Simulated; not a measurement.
# CoN2C2S2, r2SCAN +U: a self-consistent calculation at fixed positions

Program: an electronic-structure code (development build), plane waves with its own PAW datasets. The cell is a slab in vacuum. It was generated, and needn't be a real material.

## Input

Lengths are in Å, energies in eV and positions fractional. Keys for the starting density, mixing and convergence are left out.

```yaml
crystal:
  lattice:
    - [9.58711, 0.0, 0.0]
    - [-0.824577, 3.677103, 0.0]
    - [0.0, 0.0, 15.862807]
  atoms:
    - { symbol: Co, position: [0.08109, 0.948292, 0.040842], spin: 3.0 }
    - { symbol: "N", position: [0.86151, 0.836448, 0.017864], spin: 0.0 }
    - { symbol: "N", position: [0.296381, 0.056632, 0.062505], spin: 0.0 }
    - { symbol: C, position: [0.188966, 0.491675, 0.20431], spin: 0.0 }
    - { symbol: C, position: [0.410804, 0.102165, 0.096017], spin: 0.0 }
    - { symbol: S, position: [0.039596, 0.418682, 0.151667], spin: 0.0 }
    - { symbol: S, position: [0.557648, 0.181171, 0.147696], spin: 0.0 }
kpoints:
  mp_grid: { grid: [2, 5, 1], shift: [0.5, 0.0, 0.0] }
magnetization:
  spin_polarized: true
scf:
  occupations: { method: methfessel_paxton, width: 0.0772 }
hamiltonian:
  pseudopotentials: { kind: paw }
  xc: r2scan
  hubbard:
    projectors: all-electron-ortho-atomic
    sites: [{ species: Co, l: d, u_eff: 6.9 }]
basis:
  ecutwfc: 500
```

## Result

- Free energy: -8204.4016 eV per cell, -1172.0574 eV per atom (its zero depends on the PAW datasets)
- Energy extrapolated to zero smearing: -8204.4007 eV per cell
- Valence electrons: 47
- k-points at the start of the run: 5
- Spin: collinear
- Total spin moment of the cell: about 1.4 μB

Electrons near each atom are the smooth valence density's integral over a sphere (radii in Å: Co 1.39, N 1.02, C 1.06, S 1.32). The spheres may overlap, only waves up to 11 Å⁻¹ are summed, and the values aren't ionic charges. The spin moments are the program's own, from other spheres that don't overlap.

| Atom | Electrons | Spin moment, μB |
|---|---|---|
| Co 1 | 15.99 | 2.60 |
| N 2 | 4.24 | -1.66 |
| N 3 | 5.33 | 0.04 |
| C 4 | 3.48 | 0.18 |
| C 5 | 4.77 | -0.01 |
| S 6 | 5.65 | -0.03 |
| S 7 | 5.61 | 0.04 |

Eigenvalues of the Hubbard occupation matrices (spin up; spin down):

- Co 1 3d: 0.98 0.99 0.99 1.00 1.00; 0.03 0.03 0.12 0.99 1.00

Long-wave Fourier components of the smooth valence density, as its integral over the cell times exp(-iG·r), in electrons:

| h k l | d, Å | Re | Im |
|---|---|---|---|
| 0 0 1 | 15.863 | 36.8 | -22.1 |
| 1 0 0 | 9.355 | 14.0 | -13.6 |
| 1 0 1 | 8.058 | 5.62 | -13.2 |
| 1 0 -1 | 8.058 | 20.2 | -7.24 |
| 0 0 2 | 7.931 | 16.9 | -27.7 |
| 1 0 2 | 6.050 | 2.34 | -8.49 |
| 1 0 -2 | 6.050 | 20.1 | 0.14 |
| 0 0 3 | 5.288 | 4.81 | -19.9 |
| 2 0 0 | 4.677 | 9.13 | -9.90 |
| 1 0 3 | 4.603 | 3.62 | -6.59 |
| 1 0 -3 | 4.603 | 17.8 | 3.73 |
| 2 0 1 | 4.486 | 1.60 | -11.2 |
| 2 0 -1 | 4.486 | 13.6 | -2.20 |
| 2 0 2 | 4.029 | -2.75 | -7.97 |

This state isn't known to be the ground state.
